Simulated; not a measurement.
# Zn4Ca2, a composed functional: a self-consistent calculation at fixed positions

Program: an electronic-structure code (development build), plane waves with its own PAW datasets. The cell is a known structure type with other elements put in, at an estimated volume. It was generated, and needn't be a real material.

## Input

Lengths are in Å, energies in eV and positions fractional. Keys for the starting density, mixing and convergence are left out.

```yaml
crystal:
  lattice:
    - [0.0, 3.86895, 3.86895]
    - [3.86895, 0.0, 3.86895]
    - [3.86895, 3.86895, 0.0]
  atoms:
    - { symbol: Zn, position: [0.625, 0.625, 0.625] }
    - { symbol: Zn, position: [0.125, 0.625, 0.625] }
    - { symbol: Zn, position: [0.625, 0.625, 0.125] }
    - { symbol: Zn, position: [0.625, 0.125, 0.625] }
    - { symbol: Ca, position: [0.0, 0.0, 0.0] }
    - { symbol: Ca, position: [0.25, 0.25, 0.25] }
kpoints:
  mp_grid: { grid: [4, 4, 4], shift: [0.0, 0.0, 0.0] }
magnetization:
  spin_polarized: false
scf:
  occupations: { method: cold, width: 0.0112 }
  lower_state_search: "off"
hamiltonian:
  pseudopotentials: { kind: paw }
  xc:
    exchange: { pbe: { weight: 1.0, kappa: 0.869, mu: 0.1381 } }
    correlation: pbe
basis:
  ecutwfc: 420
```

## Result

- Free energy: -16721.6835 eV per cell, -2786.9472 eV per atom (its zero depends on the PAW datasets)
- Energy extrapolated to zero smearing: -16721.6833 eV per cell
- Valence electrons: 68
- k-points at the start of the run: 8
- Spin: not polarised

Electrons near each atom are the smooth valence density's integral over a sphere (radii in Å: Zn 1.40, Ca 1.40). The spheres may overlap, only waves up to 11 Å⁻¹ are summed, and the values aren't ionic charges.

| Atom | Electrons |
|---|---|
| Zn 1 | 11.30 |
| Zn 2 | 11.30 |
| Zn 3 | 11.30 |
| Zn 4 | 11.30 |
| Ca 5 | 8.49 |
| Ca 6 | 8.49 |

Long-wave Fourier components of the smooth valence density, as the integral over the cell of the density times exp(-iG·r), in electrons:

| h k l | d, Å | Re | Im |
|---|---|---|---|
| 0 0 1 | 4.468 | -6.89 | 6.89 |
| 0 1 0 | 4.468 | -6.89 | 6.89 |
| 1 0 0 | 4.468 | -6.89 | 6.89 |
| 1 1 1 | 4.468 | -6.89 | -6.89 |
| 1 2 1 | 2.736 | 10.2 | 0.00 |
| 2 1 1 | 2.736 | 10.2 | 0.00 |
| 0 1 -1 | 2.736 | 10.2 | 0.00 |
| 1 0 -1 | 2.736 | 10.2 | 0.00 |
| 1 1 2 | 2.736 | 10.2 | 0.00 |
| 1 -1 0 | 2.736 | 10.2 | 0.00 |
| 1 1 -1 | 2.333 | 14.5 | -14.5 |
| 1 2 0 | 2.333 | 14.5 | 14.5 |
| 1 2 2 | 2.333 | 14.5 | -14.5 |
| 2 1 0 | 2.333 | 14.5 | 14.5 |

This state isn't known to be the ground state.
